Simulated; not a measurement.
# Be2O2, r2SCAN: a self-consistent calculation at fixed positions

Program: an electronic-structure code (development build), plane waves with its own PAW datasets. The cell is strained, with displaced atoms. It was generated, and needn't be a real material.

## Input

Lengths are in Å, energies in eV and positions fractional. Keys for the starting density, mixing and convergence are left out.

```yaml
crystal:
  lattice:
    - [2.605425, -0.040609, -0.012612]
    - [-1.337881, 2.427357, 0.059468]
    - [-0.02048, 0.099687, 4.341395]
  atoms:
    - { symbol: Be, position: [0.345171, 0.660724, 0.013206] }
    - { symbol: Be, position: [0.725723, 0.335894, 0.514196] }
    - { symbol: O, position: [0.328896, 0.683459, 0.372616] }
    - { symbol: O, position: [0.679722, 0.332202, 0.874891] }
kpoints:
  mp_grid: { grid: [8, 7, 4], shift: [0.5, 0.0, 0.0] }
magnetization:
  spin_polarized: false
scf:
  occupations: { method: cold, width: 0.0206 }
  lower_state_search: "off"
hamiltonian:
  pseudopotentials: { kind: paw }
  xc: r2scan
basis:
  ecutwfc: 500
```

## Result

- Free energy: -1330.1840 eV per cell, -332.5460 eV per atom (its zero depends on the PAW datasets)
- Energy extrapolated to zero smearing: -1330.1840 eV per cell
- Valence electrons: 16
- k-points at the start of the run: 112
- Spin: not polarised

Electrons near each atom are the smooth valence density's integral over a sphere (radii in Å: Be 1.31, O 0.95). The spheres may overlap, only waves up to 11 Å⁻¹ are summed, and the values aren't ionic charges.

| Atom | Electrons |
|---|---|
| Be 1 | 4.56 |
| Be 2 | 4.71 |
| O 3 | 6.00 |
| O 4 | 5.99 |

Long-wave Fourier components of the smooth valence density, as the integral over the cell of the density times exp(-iG·r), in electrons:

| h k l | d, Å | Re | Im |
|---|---|---|---|
| 0 0 1 | 4.338 | 0.05 | -0.05 |
| 0 1 0 | 2.404 | -3.80 | 0.18 |
| 1 -1 0 | 2.319 | -4.73 | -0.04 |
| 1 0 0 | 2.262 | -3.40 | 0.10 |
| 0 0 2 | 2.169 | 0.20 | 6.89 |
| 0 1 1 | 2.144 | 4.16 | -4.21 |
| 1 -1 -1 | 2.071 | -3.66 | -3.59 |
| 0 1 -1 | 2.064 | -4.37 | -3.67 |
| 1 -1 1 | 2.021 | 3.76 | -3.29 |
| 1 0 1 | 2.017 | -4.01 | 3.86 |
| 1 0 -1 | 1.995 | 4.00 | 3.58 |
| 0 1 2 | 1.648 | -0.08 | -2.07 |
| 1 -1 -2 | 1.608 | -0.01 | 2.47 |
| 1 0 2 | 1.576 | 0.02 | -1.75 |

This state isn't known to be the ground state.
